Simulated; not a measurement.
# Pt4Na2, a composed functional: a self-consistent calculation at fixed positions

Program: an electronic-structure code (development build), plane waves with its own PAW datasets. The cell is a known structure type with other elements put in, at an estimated volume, with no exact symmetry. It was generated, and needn't be a real material.

## Input

Lengths are in Å, energies in eV and positions fractional. Keys for the starting density, mixing and convergence are left out.

```yaml
crystal:
  lattice:
    - [0.0665654, 3.46327348, 3.67192124]
    - [3.8019597, 0.01505512, 3.72343152]
    - [3.88956462, 3.60238968, -0.0725508]
  atoms:
    - { symbol: Pt, position: [0.429335, 0.535419, 0.518419] }
    - { symbol: Pt, position: [0.002658, 0.492642, 0.492075] }
    - { symbol: Pt, position: [0.499063, 0.550976, 0.936417] }
    - { symbol: Pt, position: [0.511535, 0.024757, 0.51741] }
    - { symbol: Na, position: [0.08111, 0.139743, 0.115657] }
    - { symbol: Na, position: [0.8682, 0.89966, 0.842563] }
kpoints:
  mp_grid: { grid: [4, 4, 4], shift: [0.5, 0.5, 0.0] }
magnetization:
  spin_polarized: false
scf:
  occupations: { method: methfessel_paxton, width: 0.0993 }
  lower_state_search: "off"
hamiltonian:
  pseudopotentials: { kind: paw }
  xc: { exchange: r2scan, correlation: pbe }
basis:
  ecutwfc: 500
```

## Result

- Free energy: -53117.0872 eV per cell, -8852.8479 eV per atom (its zero depends on the PAW datasets)
- Energy extrapolated to zero smearing: -53117.0870 eV per cell
- Valence electrons: 90
- k-points at the start of the run: 32
- Spin: not polarised

Electrons near each atom are the smooth valence density's integral over a sphere (radii in Å: Pt 1.40, Na 1.40). The spheres may overlap, only waves up to 11 Å⁻¹ are summed, and the values aren't ionic charges.

| Atom | Electrons |
|---|---|
| Pt 1 | 17.36 |
| Pt 2 | 17.38 |
| Pt 3 | 17.32 |
| Pt 4 | 17.37 |
| Na 5 | 8.46 |
| Na 6 | 8.51 |

Long-wave Fourier components of the smooth valence density, as its integral over the cell times exp(-iG·r), in electrons:

| h k l | d, Å | Re | Im |
|---|---|---|---|
| 0 0 1 | 4.372 | -19.2 | 9.21 |
| 1 1 1 | 4.255 | 17.2 | -5.42 |
| 0 1 0 | 4.235 | -15.9 | 3.26 |
| 1 0 0 | 4.151 | -14.4 | -3.31 |
| 0 1 1 | 3.810 | -0.90 | -0.70 |
| 1 1 0 | 3.732 | 1.53 | 1.46 |
| 1 0 1 | 3.522 | 0.75 | -3.37 |
| 1 0 -1 | 2.672 | 11.5 | 10.2 |
| 1 2 1 | 2.660 | -13.2 | -5.18 |
| 1 1 2 | 2.642 | -12.0 | 3.61 |
| 0 1 -1 | 2.606 | 14.2 | 2.54 |
| 1 -1 0 | 2.534 | 9.26 | 11.7 |
| 2 1 1 | 2.519 | -11.8 | 4.17 |
| 0 1 2 | 2.315 | -24.0 | -5.65 |

This state isn't known to be the ground state.
